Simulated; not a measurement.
# CuO2Ca2Cl2, r2SCAN: a self-consistent calculation at fixed positions

Program: an electronic-structure code (development build), plane waves with its own PAW datasets. The cell is strained, with displaced atoms. It was generated, and needn't be a real material.

## Input

Lengths are in Å, energies in eV and positions fractional. Keys for the starting density, mixing and convergence are left out.

```yaml
crystal:
  lattice:
    - [-0.012277, 3.962239, -0.021366]
    - [4.000098, -0.012277, -0.070484]
    - [2.130421, 2.016362, -7.710195]
  atoms:
    - { symbol: Cu, position: [0.0185, 0.006325, 0.992971] }
    - { symbol: O, position: [0.529804, 0.992934, 0.998902] }
    - { symbol: O, position: [0.976203, 0.501856, 0.019407] }
    - { symbol: Ca, position: [0.430588, 0.385746, 0.190287] }
    - { symbol: Ca, position: [0.616629, 0.564181, 0.783137] }
    - { symbol: Cl, position: [0.11771, 0.169983, 0.644984] }
    - { symbol: Cl, position: [0.840626, 0.833324, 0.387763] }
kpoints:
  mp_grid: { grid: [5, 5, 3], shift: [0.0, 0.5, 0.5] }
magnetization:
  spin_polarized: false
scf:
  occupations: { method: fermi_dirac }
  lower_state_search: "off"
hamiltonian:
  pseudopotentials: { kind: paw }
  xc: r2scan
basis:
  ecutwfc: 500
```

## Result

- Free energy: -13589.1984 eV per cell, -1941.3141 eV per atom (its zero depends on the PAW datasets)
- Energy extrapolated to zero smearing: -13589.1816 eV per cell
- Valence electrons: 65
- k-points at the start of the run: 38
- Spin: not polarised

Electrons near each atom are the smooth valence density's integral over a sphere (radii in Å: Cu 1.40, O 0.95, Ca 1.40, Cl 1.28). The spheres may overlap, only waves up to 11 Å⁻¹ are summed, and the values aren't ionic charges.

| Atom | Electrons |
|---|---|
| Cu 1 | 18.90 |
| O 2 | 5.69 |
| O 3 | 5.68 |
| Ca 4 | 8.47 |
| Ca 5 | 8.37 |
| Cl 6 | 6.26 |
| Cl 7 | 6.24 |

Long-wave Fourier components of the smooth valence density, as the integral over the cell of the density times exp(-iG·r), in electrons:

| h k l | d, Å | Re | Im |
|---|---|---|---|
| 0 0 1 | 7.660 | 26.0 | 1.40 |
| 0 1 1 | 3.903 | 8.87 | -1.73 |
| 1 0 1 | 3.846 | 6.66 | 0.61 |
| 0 1 0 | 3.836 | 9.30 | -2.19 |
| 0 0 2 | 3.830 | 14.6 | -1.52 |
| 1 0 0 | 3.826 | 10.8 | 2.36 |
| 0 1 2 | 3.204 | 12.8 | 5.31 |
| 1 0 2 | 3.147 | 13.3 | 0.51 |
| 1 0 -1 | 3.114 | 10.4 | -2.75 |
| 0 1 -1 | 3.095 | 10.4 | -2.07 |
| 1 -1 0 | 2.823 | 21.9 | -3.09 |
| 1 1 1 | 2.805 | 21.6 | 0.01 |
| 1 -1 -1 | 2.664 | 4.98 | -3.64 |
| 1 1 2 | 2.662 | 1.65 | 0.79 |

This state isn't known to be the ground state.
